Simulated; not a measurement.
# GaNb4Se8, LDA: a self-consistent calculation at fixed positions

Program: an electronic-structure code (development build), plane waves with its own PAW datasets. The cell is a known structure type with other elements put in, at an estimated volume. It was generated, and needn't be a real material.

## Input

Lengths are in Å, energies in eV and positions fractional. Keys for the starting density, mixing and convergence are left out.

```yaml
crystal:
  lattice:
    - [0.0, 5.28920832, 5.28920832]
    - [5.28920832, 0.0, 5.28920832]
    - [5.28920832, 5.28920832, 0.0]
  atoms:
    - { symbol: Ga, position: [0.0, 0.0, 0.0] }
    - { symbol: Nb, position: [0.60537, 0.60537, 0.60537] }
    - { symbol: Nb, position: [0.18389, 0.60537, 0.60537] }
    - { symbol: Nb, position: [0.60537, 0.60537, 0.18389] }
    - { symbol: Nb, position: [0.60537, 0.18389, 0.60537] }
    - { symbol: Se, position: [0.3666, 0.3666, 0.3666] }
    - { symbol: Se, position: [0.9002, 0.3666, 0.3666] }
    - { symbol: Se, position: [0.3666, 0.3666, 0.9002] }
    - { symbol: Se, position: [0.3666, 0.9002, 0.3666] }
    - { symbol: Se, position: [0.8675, 0.8675, 0.8675] }
    - { symbol: Se, position: [0.3975, 0.8675, 0.8675] }
    - { symbol: Se, position: [0.8675, 0.8675, 0.3975] }
    - { symbol: Se, position: [0.8675, 0.3975, 0.8675] }
kpoints:
  mp_grid: { grid: [3, 3, 3], shift: [0.0, 0.0, 0.0] }
magnetization:
  spin_polarized: false
scf:
  occupations: { method: fermi_dirac }
  lower_state_search: "off"
hamiltonian:
  pseudopotentials: { kind: paw }
  xc: lda
basis:
  ecutwfc: 420
```

## Result

- Free energy: -64553.9468 eV per cell, -4965.6882 eV per atom (its zero depends on the PAW datasets)
- Energy extrapolated to zero smearing: -64553.8344 eV per cell
- Valence electrons: 193
- k-points at the start of the run: 4
- Spin: not polarised

Electrons near each atom are the smooth valence density's integral over a sphere (radii in Å: Ga 1.40, Nb 1.40, Se 1.40). The spheres may overlap, only waves up to 11 Å⁻¹ are summed, and the values aren't ionic charges.

| Atom | Electrons |
|---|---|
| Ga 1 | 12.11 |
| Nb 2 | 11.29 |
| Nb 3 | 11.29 |
| Nb 4 | 11.29 |
| Nb 5 | 11.29 |
| Se 6 | 15.16 |
| Se 7 | 15.16 |
| Se 8 | 15.16 |
| Se 9 | 15.16 |
| Se 10 | 15.09 |
| Se 11 | 15.09 |
| Se 12 | 15.09 |
| Se 13 | 15.09 |

Long-wave Fourier components of the smooth valence density, as its integral over the cell times exp(-iG·r), in electrons:

| h k l | d, Å | Re | Im |
|---|---|---|---|
| 0 0 1 | 6.107 | -9.39 | 9.63 |
| 0 1 0 | 6.107 | -9.39 | 9.63 |
| 1 0 0 | 6.107 | -9.39 | 9.63 |
| 1 1 1 | 6.107 | -9.39 | -9.63 |
| 0 1 1 | 5.289 | 10.2 | 0.00 |
| 1 0 1 | 5.289 | 10.2 | 0.00 |
| 1 1 0 | 5.289 | 10.2 | 0.00 |
| 0 1 -1 | 3.740 | 12.9 | 0.00 |
| 1 0 -1 | 3.740 | 12.9 | 0.00 |
| 1 1 2 | 3.740 | 12.9 | 0.00 |
| 1 2 1 | 3.740 | 12.9 | 0.00 |
| 1 -1 0 | 3.740 | 12.9 | 0.00 |
| 2 1 1 | 3.740 | 12.9 | 0.00 |
| 0 1 2 | 3.189 | 16.4 | 10.1 |

This state isn't known to be the ground state.
